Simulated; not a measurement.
# Mo2K4O8, PBE: a self-consistent calculation at fixed positions

Program: an electronic-structure code (development build), plane waves with its own PAW datasets. The cell is a slab in vacuum. It was generated, and needn't be a real material.

## Input

Lengths are in Å, energies in eV and positions fractional. Keys for the starting density, mixing and convergence are left out.

```yaml
crystal:
  lattice:
    - [7.519515, 0.0, 0.0]
    - [2.755348, -6.511608, 0.0]
    - [0.0, 0.0, 22.8843344]
  atoms:
    - { symbol: Mo, position: [0.830095, 0.177852, 0.48530755] }
    - { symbol: Mo, position: [0.237565, 0.619466, 0.39441277] }
    - { symbol: K, position: [0.753791, 0.644711, 0.4071128] }
    - { symbol: K, position: [0.322448, 0.139953, 0.48323873] }
    - { symbol: K, position: [0.85991, 0.692471, 0.56344661] }
    - { symbol: K, position: [0.335996, 0.669282, 0.56108713] }
    - { symbol: O, position: [0.690847, 0.416943, 0.52685974] }
    - { symbol: O, position: [0.498738, 0.943445, 0.60558723] }
    - { symbol: O, position: [0.658995, 0.06011, 0.47031446] }
    - { symbol: O, position: [0.380738, 0.73062, 0.42484386] }
    - { symbol: O, position: [0.020354, 0.035052, 0.53820936] }
    - { symbol: O, position: [0.122554, 0.572834, 0.46836275] }
    - { symbol: O, position: [0.181903, 0.357051, 0.60032126] }
    - { symbol: O, position: [0.936938, 0.212756, 0.41897016] }
kpoints:
  mp_grid: { grid: [3, 3, 1], shift: [0.5, 0.0, 0.0] }
magnetization:
  spin_polarized: false
scf:
  occupations: { method: fermi_dirac }
hamiltonian:
  pseudopotentials: { kind: paw }
  xc: pbe
basis:
  ecutwfc: 420
```

## Result

- Free energy: -20595.7221 eV per cell, -1471.1230 eV per atom (its zero depends on the PAW datasets)
- Energy extrapolated to zero smearing: -20595.3764 eV per cell
- Valence electrons: 112
- k-points at the start of the run: 5
- Spin: not polarised

Electrons near each atom are the smooth valence density's integral over a sphere (radii in Å: Mo 1.40, K 1.40, O 0.95). The spheres may overlap, only waves up to 11 Å⁻¹ are summed, and the values aren't ionic charges.

| Atom | Electrons |
|---|---|
| Mo 1 | 13.88 |
| Mo 2 | 13.03 |
| K 3 | 7.81 |
| K 4 | 7.86 |
| K 5 | 7.82 |
| K 6 | 7.82 |
| O 7 | 5.61 |
| O 8 | 5.22 |
| O 9 | 5.68 |
| O 10 | 5.69 |
| O 11 | 5.61 |
| O 12 | 5.48 |
| O 13 | 5.21 |
| O 14 | 5.68 |

Long-wave Fourier components of the smooth valence density, as its integral over the cell times exp(-iG·r), in electrons:

| h k l | d, Å | Re | Im |
|---|---|---|---|
| 0 0 1 | 22.884 | -101 | -6.84 |
| 0 0 2 | 11.442 | 71.7 | 10.9 |
| 0 0 3 | 7.628 | -35.4 | -10.9 |
| 1 0 0 | 6.925 | 6.92 | -2.87 |
| 1 0 1 | 6.628 | -7.72 | -2.12 |
| 1 0 -1 | 6.628 | -6.08 | 3.07 |
| 0 1 0 | 6.512 | -6.09 | 4.73 |
| 0 1 1 | 6.263 | 7.30 | 3.98 |
| 0 1 -1 | 6.263 | 0.22 | -7.51 |
| 1 1 0 | 6.069 | 9.74 | 1.03 |
| 1 0 2 | 5.925 | 7.71 | 9.08 |
| 1 0 -2 | 5.925 | 5.73 | 1.73 |
| 1 1 1 | 5.866 | -8.41 | -9.81 |
| 1 1 -1 | 5.866 | -12.0 | 8.35 |

This state isn't known to be the ground state.
